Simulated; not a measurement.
# La2Os4, a composed functional: a self-consistent calculation at fixed positions

Program: an electronic-structure code (development build), plane waves with its own PAW datasets. The cell is disordered. It was generated, and needn't be a real material.

## Input

Lengths are in Å, energies in eV and positions fractional. Keys for the starting density, mixing and convergence are left out.

```yaml
crystal:
  lattice:
    - [4.894299, 0.131947, 1.511388]
    - [1.258113, 5.750901, 0.108139]
    - [0.624227, -0.171103, 4.909407]
  atoms:
    - { symbol: La, position: [0.146622, 0.738723, 0.713921] }
    - { symbol: La, position: [0.70615, 0.118937, 0.462593] }
    - { symbol: Os, position: [0.798673, 0.611295, 0.390451] }
    - { symbol: Os, position: [0.448648, 0.491975, 0.115486] }
    - { symbol: Os, position: [0.508934, 0.912787, 0.068551] }
    - { symbol: Os, position: [0.133415, 0.287829, 0.962398] }
kpoints:
  mp_grid: { grid: [4, 3, 4], shift: [0.0, 0.5, 0.0] }
magnetization:
  spin_polarized: false
scf:
  occupations: { method: fermi_dirac }
  lower_state_search: "off"
hamiltonian:
  pseudopotentials: { kind: paw }
  xc: { exchange: r2scan, correlation: pbe }
basis:
  ecutwfc: 500
```

## Result

- Free energy: -58105.3635 eV per cell, -9684.2273 eV per atom (its zero depends on the PAW datasets)
- Energy extrapolated to zero smearing: -58105.2399 eV per cell
- Valence electrons: 86
- k-points at the start of the run: 26
- Spin: not polarised

Electrons near each atom are the smooth valence density's integral over a sphere (radii in Å: La 1.40, Os 1.40). The spheres may overlap, only waves up to 11 Å⁻¹ are summed, and the values aren't ionic charges.

| Atom | Electrons |
|---|---|
| La 1 | 8.44 |
| La 2 | 8.44 |
| Os 3 | 14.83 |
| Os 4 | 14.75 |
| Os 5 | 14.80 |
| Os 6 | 14.89 |

Long-wave Fourier components of the smooth valence density, as its integral over the cell times exp(-iG·r), in electrons:

| h k l | d, Å | Re | Im |
|---|---|---|---|
| 0 1 0 | 5.697 | -10.2 | 4.53 |
| 1 0 0 | 4.518 | -9.87 | 0.51 |
| 0 0 1 | 4.491 | 14.8 | -13.3 |
| 1 0 1 | 4.186 | -0.01 | -8.22 |
| 1 1 0 | 4.076 | -12.2 | -3.47 |
| 0 1 -1 | 3.705 | -2.26 | -15.3 |
| 1 1 1 | 3.632 | -11.0 | -3.41 |
| 0 1 1 | 3.373 | 3.60 | -1.79 |
| 1 -1 0 | 3.171 | 3.01 | 7.05 |
| 1 -1 1 | 3.163 | 6.01 | 13.1 |
| 0 2 0 | 2.849 | 2.86 | -0.05 |
| 1 2 0 | 2.742 | -4.98 | -0.12 |
| 1 0 -1 | 2.672 | -17.1 | -25.5 |
| 1 1 -1 | 2.638 | -1.40 | -7.30 |

This state isn't known to be the ground state.
